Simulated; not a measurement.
# Se8Ta4, r2SCAN: a self-consistent calculation at fixed positions

Program: an electronic-structure code (development build), plane waves with its own PAW datasets. The cell is strained, with displaced atoms. It was generated, and needn't be a real material.

## Input

Lengths are in Å, energies in eV and positions fractional. Keys for the starting density, mixing and convergence are left out.

```yaml
crystal:
  lattice:
    - [1.754298, 3.035414, -0.013069]
    - [-1.757274, 3.037133, -0.011242]
    - [-0.013294, -0.102164, 25.409355]
  atoms:
    - { symbol: Se, position: [0.327163, 0.284316, 0.686003] }
    - { symbol: Se, position: [0.554984, 0.668819, 0.190692] }
    - { symbol: Se, position: [0.339515, 0.294448, 0.825047] }
    - { symbol: Se, position: [0.649463, 0.743621, 0.308128] }
    - { symbol: Se, position: [0.228788, 0.359737, 0.06856] }
    - { symbol: Se, position: [0.593445, 0.756295, 0.568352] }
    - { symbol: Se, position: [0.38436, 0.225907, 0.425648] }
    - { symbol: Se, position: [0.591603, 0.70253, 0.942744] }
    - { symbol: Ta, position: [0.11013, 0.876387, 0.010282] }
    - { symbol: Ta, position: [0.032425, 0.025097, 0.505893] }
    - { symbol: Ta, position: [0.011187, 0.983471, 0.24844] }
    - { symbol: Ta, position: [0.991702, 0.936995, 0.748976] }
kpoints:
  mp_grid: { grid: [6, 6, 1], shift: [0.5, 0.0, 0.0] }
magnetization:
  spin_polarized: false
scf:
  occupations: { method: fermi_dirac }
  lower_state_search: "off"
hamiltonian:
  pseudopotentials: { kind: paw }
  xc: r2scan
basis:
  ecutwfc: 500
```

## Result

- Free energy: -83608.2062 eV per cell, -6967.3505 eV per atom (its zero depends on the PAW datasets)
- Energy extrapolated to zero smearing: -83608.0634 eV per cell
- Valence electrons: 180
- k-points at the start of the run: 18
- Spin: not polarised

Electrons near each atom are the smooth valence density's integral over a sphere (radii in Å: Se 1.40, Ta 1.40). The spheres may overlap, only waves up to 11 Å⁻¹ are summed, and the values aren't ionic charges.

| Atom | Electrons |
|---|---|
| Se 1 | 15.23 |
| Se 2 | 15.48 |
| Se 3 | 14.98 |
| Se 4 | 15.35 |
| Se 5 | 15.47 |
| Se 6 | 15.28 |
| Se 7 | 14.89 |
| Se 8 | 15.22 |
| Ta 9 | 11.58 |
| Ta 10 | 11.09 |
| Ta 11 | 11.56 |
| Ta 12 | 11.00 |

Long-wave Fourier components of the smooth valence density, as the integral over the cell of the density times exp(-iG·r), in electrons:

| h k l | d, Å | Re | Im |
|---|---|---|---|
| 0 0 1 | 25.409 | 1.80 | -2.79 |
| 0 0 2 | 12.704 | -1.92 | -2.48 |
| 0 0 3 | 8.470 | 3.27 | 3.23 |
| 0 0 4 | 6.352 | 33.9 | -3.35 |
| 0 0 5 | 5.082 | 3.40 | -6.04 |
| 0 0 6 | 4.235 | -4.57 | -9.18 |
| 0 0 7 | 3.630 | 7.96 | 10.3 |
| 0 0 8 | 3.176 | -57.9 | 3.86 |
| 0 1 0 | 3.041 | 4.64 | 8.45 |
| 1 0 0 | 3.039 | -28.1 | -18.4 |
| 1 1 0 | 3.036 | -24.3 | -7.85 |
| 0 1 -1 | 3.021 | -35.5 | 5.35 |
| 1 0 -1 | 3.019 | -10.5 | -10.2 |
| 0 1 1 | 3.018 | 5.08 | 7.68 |

This state isn't known to be the ground state.
